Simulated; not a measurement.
# Na2Ge2Al2, a composed functional: a self-consistent calculation at fixed positions

Program: an electronic-structure code (development build), plane waves with its own PAW datasets. The cell is disordered. It was generated, and needn't be a real material.

## Input

Lengths are in Å, energies in eV and positions fractional. Keys for the starting density, mixing and convergence are left out.

```yaml
crystal:
  lattice:
    - [4.764518, 1.700092, 0.23552]
    - [-0.333198, 5.173983, 0.441368]
    - [-0.415863, -0.666612, 5.094687]
  atoms:
    - { symbol: Na, position: [0.667807, 0.077912, 0.79601] }
    - { symbol: Na, position: [0.07221, 0.341891, 0.537948] }
    - { symbol: Ge, position: [0.771787, 0.829821, 0.290802] }
    - { symbol: Ge, position: [0.201453, 0.030874, 0.064125] }
    - { symbol: Al, position: [0.344922, 0.512233, 0.107726] }
    - { symbol: Al, position: [0.494715, 0.620698, 0.587362] }
kpoints:
  mp_grid: { grid: [4, 4, 4], shift: [0.5, 0.0, 0.0] }
magnetization:
  spin_polarized: false
scf:
  occupations: { method: fermi_dirac }
  lower_state_search: "off"
hamiltonian:
  pseudopotentials: { kind: paw }
  xc: { exchange: r2scan, correlation: pbe }
basis:
  ecutwfc: 500
```

## Result

- Free energy: -12660.5894 eV per cell, -2110.0982 eV per atom (its zero depends on the PAW datasets)
- Energy extrapolated to zero smearing: -12660.5534 eV per cell
- Valence electrons: 52
- k-points at the start of the run: 32
- Spin: not polarised

Electrons near each atom are the smooth valence density's integral over a sphere (radii in Å: Na 1.40, Ge 1.40, Al 1.40). The spheres may overlap, only waves up to 11 Å⁻¹ are summed, and the values aren't ionic charges.

| Atom | Electrons |
|---|---|
| Na 1 | 8.43 |
| Na 2 | 8.37 |
| Ge 3 | 12.74 |
| Ge 4 | 12.78 |
| Al 5 | 1.93 |
| Al 6 | 1.92 |

Long-wave Fourier components of the smooth valence density, as the integral over the cell of the density times exp(-iG·r), in electrons:

| h k l | d, Å | Re | Im |
|---|---|---|---|
| 0 0 1 | 5.140 | 2.56 | -7.29 |
| 0 1 0 | 4.998 | 17.3 | -0.74 |
| 1 0 0 | 4.855 | 5.82 | 2.43 |
| 1 1 0 | 4.091 | -12.7 | -0.70 |
| 1 0 -1 | 3.650 | -4.83 | -3.11 |
| 0 1 -1 | 3.620 | 1.21 | 3.79 |
| 0 1 1 | 3.548 | 26.1 | -3.52 |
| 1 0 1 | 3.420 | -3.60 | -12.1 |
| 1 1 -1 | 3.318 | 12.1 | -10.6 |
| 1 1 1 | 3.095 | 5.07 | 1.04 |
| 1 -1 0 | 3.084 | 8.12 | 5.95 |
| 1 -1 -1 | 2.679 | 5.56 | 1.77 |
| 1 -1 1 | 2.611 | -3.65 | -27.9 |
| 0 0 2 | 2.570 | -1.16 | -1.54 |

This state isn't known to be the ground state.
